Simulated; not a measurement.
# O3PbTi, a composed functional: a self-consistent calculation at fixed positions

Program: an electronic-structure code (development build), plane waves with its own PAW datasets. The cell is strained, with displaced atoms. It was generated, and needn't be a real material.

## Input

Lengths are in Å, energies in eV and positions fractional. Keys for the starting density, mixing and convergence are left out.

```yaml
crystal:
  lattice:
    - [4.0108492, 0.04464953, -0.00765273]
    - [0.04464953, 3.92082238, 0.1037655]
    - [-0.00810535, 0.10990282, 4.18945792]
  atoms:
    - { symbol: O, position: [0.50585037, 0.99599874, 0.59161005] }
    - { symbol: O, position: [0.00478169, 0.48558337, 0.62892568] }
    - { symbol: O, position: [0.49446723, 0.47569036, 0.13722556] }
    - { symbol: Pb, position: [0.00258231, 0.98995912, 0.0120955] }
    - { symbol: Ti, position: [0.50190363, 0.4979638, 0.52936568], spin: 1.0 }
kpoints:
  mp_grid: { grid: [3, 3, 3], shift: [0, 0, 0] }
magnetization:
  spin_polarized: true
scf:
  occupations: { method: fermi_dirac, width: 0.0162 }
hamiltonian:
  pseudopotentials: { kind: paw }
  xc:
    exchange: pbe
    correlation: pbe
    exx: { coeff: 0.348, omega: 0.265 }
basis:
  ecutwfc: 420
```

## Result

The hybrid ran on the mesh above. Its free energy and density were then corrected to a 5×5×4 mesh, by adding the change that a PBE run showed between the two meshes.

- Free energy: -16115.5624 eV per cell, -3223.1125 eV per atom (its zero depends on the PAW datasets)
- Valence electrons: 44
- k-points at the start of the run: 14
- Spin: collinear, with every site's spin moment under 0.01 μB

Electrons near each atom are the smooth valence density's integral over a sphere (radii in Å: O 0.95, Pb 1.40, Ti 1.40). The spheres may overlap, only waves up to 11 Å⁻¹ are summed, and the values aren't ionic charges.

| Atom | Electrons |
|---|---|
| O 1 | 5.75 |
| O 2 | 5.72 |
| O 3 | 5.82 |
| Pb 4 | 11.74 |
| Ti 5 | 12.18 |

Long-wave Fourier components of the smooth valence density, as the integral over the cell of the density times exp(-iG·r), in electrons:

| h k l | d, Å | Re | Im |
|---|---|---|---|
| 0 0 1 | 4.185 | -3.66 | 3.53 |
| 1 0 0 | 4.010 | -4.30 | -0.20 |
| 0 1 0 | 3.916 | -4.23 | -0.63 |
| 0 1 1 | 2.938 | 10.3 | 1.05 |
| 1 0 -1 | 2.902 | 11.9 | -2.70 |
| 1 0 1 | 2.889 | 11.6 | 2.01 |
| 1 1 0 | 2.834 | 9.30 | 0.95 |
| 0 1 -1 | 2.787 | 10.2 | -0.42 |
| 1 -1 0 | 2.771 | 9.16 | -0.43 |
| 1 1 1 | 2.385 | 8.86 | -6.21 |
| 1 -1 -1 | 2.354 | 8.80 | 5.87 |
| 1 1 -1 | 2.310 | 7.10 | 7.62 |
| 1 -1 1 | 2.268 | 6.80 | -7.71 |
| 0 0 2 | 2.092 | 9.86 | -11.9 |

This state isn't known to be the ground state. A hybrid can settle in a wrong state on a partly filled d or f shell, so these values are doubtful.
